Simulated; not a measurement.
# Ga2Na2As4K3, r2SCAN: a self-consistent calculation at fixed positions

Program: an electronic-structure code (development build), plane waves with its own PAW datasets. The cell is a crystal's, with a point defect. It was generated, and needn't be a real material.

## Input

Lengths are in Å, energies in eV and positions fractional. Keys for the starting density, mixing and convergence are left out.

```yaml
crystal:
  lattice:
    - [-0.024501, 0.204288, 6.564342]
    - [6.609585, 0.142614, -0.025096]
    - [3.473877, 6.992057, -3.064611]
  atoms:
    - { symbol: Ga, position: [0.708396, 0.526898, 0.953344] }
    - { symbol: Ga, position: [0.227015, 0.47691, 0.950552] }
    - { symbol: Na, position: [0.22998, 0.016196, 0.003229] }
    - { symbol: Na, position: [0.760952, 0.969951, 0.013243] }
    - { symbol: As, position: [0.594683, 0.592158, 0.175235] }
    - { symbol: As, position: [0.431042, 0.377941, 0.825601] }
    - { symbol: As, position: [0.885482, 0.799771, 0.787347] }
    - { symbol: As, position: [0.085188, 0.146901, 0.166111] }
    - { symbol: K, position: [0.195155, 0.57177, 0.324459] }
    - { symbol: K, position: [0.659951, 0.091996, 0.362506] }
    - { symbol: K, position: [0.330729, 0.895833, 0.640739] }
kpoints:
  mp_grid: { grid: [3, 3, 3], shift: [0.5, 0.5, 0.0] }
magnetization:
  spin_polarized: false
scf:
  occupations: { method: gaussian, width: 0.0119 }
  lower_state_search: "off"
hamiltonian:
  pseudopotentials: { kind: paw }
  xc: r2scan
basis:
  ecutwfc: 500
```

## Result

- Free energy: -34646.7718 eV per cell, -3149.7065 eV per atom (its zero depends on the PAW datasets)
- Energy extrapolated to zero smearing: -34646.7708 eV per cell
- Valence electrons: 131
- k-points at the start of the run: 14
- Spin: not polarised

Electrons near each atom are the smooth valence density's integral over a sphere (radii in Å: Ga 1.40, Na 1.40, As 1.40, K 1.40). The spheres may overlap, only waves up to 11 Å⁻¹ are summed, and the values aren't ionic charges.

| Atom | Electrons |
|---|---|
| Ga 1 | 12.35 |
| Ga 2 | 12.17 |
| Na 3 | 8.54 |
| Na 4 | 8.45 |
| As 5 | 14.10 |
| As 6 | 14.43 |
| As 7 | 14.15 |
| As 8 | 14.14 |
| K 9 | 7.84 |
| K 10 | 7.89 |
| K 11 | 7.89 |

Long-wave Fourier components of the smooth valence density, as its integral over the cell times exp(-iG·r), in electrons:

| h k l | d, Å | Re | Im |
|---|---|---|---|
| 0 0 1 | 7.007 | 48.8 | 0.77 |
| 1 0 0 | 6.088 | -6.53 | -3.49 |
| 0 1 1 | 6.079 | -25.8 | -7.59 |
| 0 1 0 | 5.875 | -10.2 | 4.74 |
| 1 0 -1 | 5.796 | 0.09 | 5.83 |
| 1 -1 -1 | 4.675 | 15.4 | -7.52 |
| 1 1 0 | 4.630 | 4.89 | 5.41 |
| 1 1 1 | 4.006 | -25.1 | -13.2 |
| 1 0 1 | 3.925 | 2.31 | -1.08 |
| 1 -1 0 | 3.915 | 36.2 | -0.35 |
| 0 1 2 | 3.896 | 6.85 | -25.7 |
| 1 -1 -2 | 3.863 | -17.5 | 10.4 |
| 0 1 -1 | 3.737 | -3.32 | 0.03 |
| 1 1 -1 | 3.734 | 24.6 | -0.20 |

This state isn't known to be the ground state.
